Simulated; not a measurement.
# Sr2LuRh2, PBEsol: a self-consistent calculation at fixed positions

Program: an electronic-structure code (development build), plane waves with its own PAW datasets. The cell is a known structure type with other elements put in, at an estimated volume. It was generated, and needn't be a real material.

## Input

Lengths are in Å, energies in eV and positions fractional. Keys for the starting density, mixing and convergence are left out.

```yaml
crystal:
  lattice:
    - [0.0, 4.43659689, 0.0]
    - [4.43659689, 0.0, 0.0]
    - [2.21829845, 2.21829845, -5.44466316]
  atoms:
    - { symbol: Sr, position: [0.362, 0.362, 0.276] }
    - { symbol: Sr, position: [0.638, 0.638, 0.724] }
    - { symbol: Lu, position: [0.0, 0.0, 0.0] }
    - { symbol: Rh, position: [0.75, 0.25, 0.5], spin: 1, spin_axis: [0.77406, 0.43723, -0.45789] }
    - { symbol: Rh, position: [0.25, 0.75, 0.5], spin: 1, spin_axis: [0.68169, -0.35079, -0.64207] }
kpoints:
  mp_grid: { grid: [5, 5, 4], shift: [0.0, 0.0, 0.5] }
magnetization:
  noncollinear: true
  spin_orbit: false
scf:
  occupations: { method: gaussian, width: 0.0112 }
hamiltonian:
  pseudopotentials: { kind: paw }
  xc: pbesol
basis:
  ecutwfc: 420
```

## Result

- Free energy: -34270.2419 eV per cell, -6854.0484 eV per atom (its zero depends on the PAW datasets)
- Energy extrapolated to zero smearing: -34270.2417 eV per cell
- Valence electrons: 79
- k-points at the start of the run: 30
- Spin: spinor wavefunctions, with every site's spin moment under 0.01 μB

Electrons near each atom are the smooth valence density's integral over a sphere (radii in Å: Sr 1.40, Lu 1.40, Rh 1.40). The spheres may overlap, only waves up to 11 Å⁻¹ are summed, and the values aren't ionic charges.

| Atom | Electrons |
|---|---|
| Sr 1 | 8.68 |
| Sr 2 | 8.68 |
| Lu 3 | 22.71 |
| Rh 4 | 16.48 |
| Rh 5 | 16.48 |

Long-wave Fourier components of the smooth valence density, as its integral over the cell times exp(-iG·r), in electrons:

| h k l | d, Å | Re | Im |
|---|---|---|---|
| 0 0 1 | 5.445 | -10.3 | 0.00 |
| 0 1 0 | 4.109 | 11.7 | 0.00 |
| 0 1 1 | 4.109 | 11.7 | 0.00 |
| 1 0 0 | 4.109 | 11.7 | 0.00 |
| 1 0 1 | 4.109 | 11.7 | 0.00 |
| 1 1 1 | 3.137 | 4.87 | 0.00 |
| 1 -1 0 | 3.137 | 4.86 | 0.00 |
| 0 1 2 | 2.809 | 23.7 | 0.00 |
| 0 1 -1 | 2.809 | 23.8 | 0.00 |
| 1 0 2 | 2.809 | 23.7 | 0.00 |
| 1 0 -1 | 2.809 | 23.8 | 0.00 |
| 0 0 2 | 2.722 | 27.9 | 0.00 |
| 1 1 0 | 2.718 | 34.4 | 0.00 |
| 1 1 2 | 2.718 | 34.4 | 0.00 |

This state isn't known to be the ground state.
